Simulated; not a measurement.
# Mg2F4, r2SCAN: a self-consistent calculation at fixed positions

Program: an electronic-structure code (development build), plane waves with its own PAW datasets. The cell matches entry 9007534 of the Crystallography Open Database, at 0.961 times its volume per atom.

## Input

Lengths are in Å, energies in eV and positions fractional. Keys for the starting density, mixing and convergence are left out.

```yaml
crystal:
  lattice:
    - [4.55962166, 0.0, 0.0]
    - [0.0, 4.55962166, 0.0]
    - [0.0, 0.0, 2.97564819]
  atoms:
    - { symbol: Mg, position: [0.0, 0.0, 0.0] }
    - { symbol: Mg, position: [0.5, 0.5, 0.5] }
    - { symbol: F, position: [0.3028, 0.3028, 0.0] }
    - { symbol: F, position: [0.1972, 0.8028, 0.5] }
    - { symbol: F, position: [0.6972, 0.6972, 0.0] }
    - { symbol: F, position: [0.8028, 0.1972, 0.5] }
kpoints:
  mp_grid: { grid: [4, 4, 6], shift: [0.5, 0.5, 0.0] }
magnetization:
  spin_polarized: false
scf:
  occupations: { method: gaussian, width: 0.0242 }
  lower_state_search: "off"
hamiltonian:
  pseudopotentials: { kind: paw }
  xc: r2scan
basis:
  ecutwfc: 500
```

## Result

- Free energy: -7103.1851 eV per cell, -1183.8642 eV per atom (its zero depends on the PAW datasets)
- Energy extrapolated to zero smearing: -7103.1851 eV per cell
- Valence electrons: 48
- k-points at the start of the run: 12
- Spin: not polarised

Electrons near each atom are the smooth valence density's integral over a sphere (radii in Å: Mg 1.40, F 0.96). The spheres may overlap, only waves up to 11 Å⁻¹ are summed, and the values aren't ionic charges.

| Atom | Electrons |
|---|---|
| Mg 1 | 10.16 |
| Mg 2 | 10.16 |
| F 3 | 6.83 |
| F 4 | 6.83 |
| F 5 | 6.83 |
| F 6 | 6.83 |

Long-wave Fourier components of the smooth valence density, as its integral over the cell times exp(-iG·r), in electrons:

| h k l | d, Å | Re | Im |
|---|---|---|---|
| 1 1 0 | 3.224 | 17.0 | 0.00 |
| 1 -1 0 | 3.224 | 17.0 | 0.00 |
| 0 1 1 | 2.492 | 6.61 | 0.00 |
| 0 1 -1 | 2.492 | 6.61 | 0.00 |
| 1 0 1 | 2.492 | 6.61 | 0.00 |
| 1 0 -1 | 2.492 | 6.61 | 0.00 |
| 0 2 0 | 2.280 | -1.93 | 0.00 |
| 2 0 0 | 2.280 | -1.93 | 0.00 |
| 1 1 1 | 2.187 | -15.9 | 0.00 |
| 1 1 -1 | 2.187 | -15.9 | 0.00 |
| 1 -1 1 | 2.187 | 15.9 | 0.00 |
| 1 -1 -1 | 2.187 | 15.9 | 0.00 |
| 1 2 0 | 2.039 | 9.62 | 0.00 |
| 1 -2 0 | 2.039 | -9.62 | 0.00 |

This state isn't known to be the ground state.
